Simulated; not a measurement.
# UMn2Si2, PBE: a self-consistent calculation at fixed positions

Program: an electronic-structure code (development build), plane waves with its own PAW datasets. The cell matches entry 1537720 of the Crystallography Open Database, at 1.049 times its volume per atom.

## Input

Lengths are in Å, energies in eV and positions fractional. Keys for the starting density, mixing and convergence are left out.

```yaml
crystal:
  lattice:
    - [-1.98974785, 1.98974785, 5.21896078]
    - [1.98974785, -1.98974785, 5.21896078]
    - [1.98974785, 1.98974785, -5.21896078]
  atoms:
    - { symbol: U, position: [0.0, 0.0, 0.0] }
    - { symbol: Mn, position: [0.75, 0.25, 0.5] }
    - { symbol: Mn, position: [0.25, 0.75, 0.5] }
    - { symbol: Si, position: [0.375, 0.375, 0.0] }
    - { symbol: Si, position: [0.625, 0.625, 0.0] }
kpoints:
  mp_grid: { grid: [5, 5, 6], shift: [0.0, 0.0, 0.0] }
magnetization:
  spin_polarized: true
scf:
  occupations: { method: fermi_dirac }
hamiltonian:
  pseudopotentials: { kind: paw }
  xc: pbe
basis:
  ecutwfc: 420
```

## Result

- Free energy: -23161.8213 eV per cell, -4632.3643 eV per atom (its zero depends on the PAW datasets)
- Energy extrapolated to zero smearing: -23161.7057 eV per cell
- Valence electrons: 52
- k-points at the start of the run: 48
- Spin: collinear
- Total spin moment of the cell: about 1.2 μB

Electrons near each atom are the smooth valence density's integral over a sphere (radii in Å: U 1.40, Mn 1.40, Si 1.40). The spheres may overlap, only waves up to 11 Å⁻¹ are summed, and the values aren't ionic charges. The spin moments are the program's own, from other spheres that don't overlap.

| Atom | Electrons | Spin moment, μB |
|---|---|---|
| U 1 | 10.81 | -2.07 |
| Mn 2 | 14.79 | 1.81 |
| Mn 3 | 14.79 | 1.81 |
| Si 4 | 3.75 | -0.05 |
| Si 5 | 3.75 | -0.05 |

Long-wave Fourier components of the smooth valence density, as the integral over the cell of the density times exp(-iG·r), in electrons:

| h k l | d, Å | Re | Im |
|---|---|---|---|
| 1 1 -1 | 5.219 | -16.3 | 0.00 |
| 0 1 0 | 3.718 | 4.88 | 0.00 |
| 0 1 -1 | 3.718 | 4.88 | 0.00 |
| 1 0 0 | 3.718 | 4.88 | 0.00 |
| 1 0 -1 | 3.718 | 4.88 | 0.00 |
| 0 0 1 | 2.814 | -13.4 | 0.00 |
| 1 -1 0 | 2.814 | -13.4 | 0.00 |
| 1 2 -2 | 2.619 | 5.18 | 0.00 |
| 1 2 -1 | 2.619 | 5.18 | 0.00 |
| 2 1 -1 | 2.619 | 5.18 | 0.00 |
| 2 1 -2 | 2.619 | 5.18 | 0.00 |
| 2 2 -2 | 2.610 | 21.6 | 0.00 |
| 0 2 -1 | 2.477 | 21.8 | 0.00 |
| 1 1 0 | 2.477 | 21.8 | 0.00 |

This state isn't known to be the ground state. An open f shell has many self-consistent states, and a run often ends in a higher one.
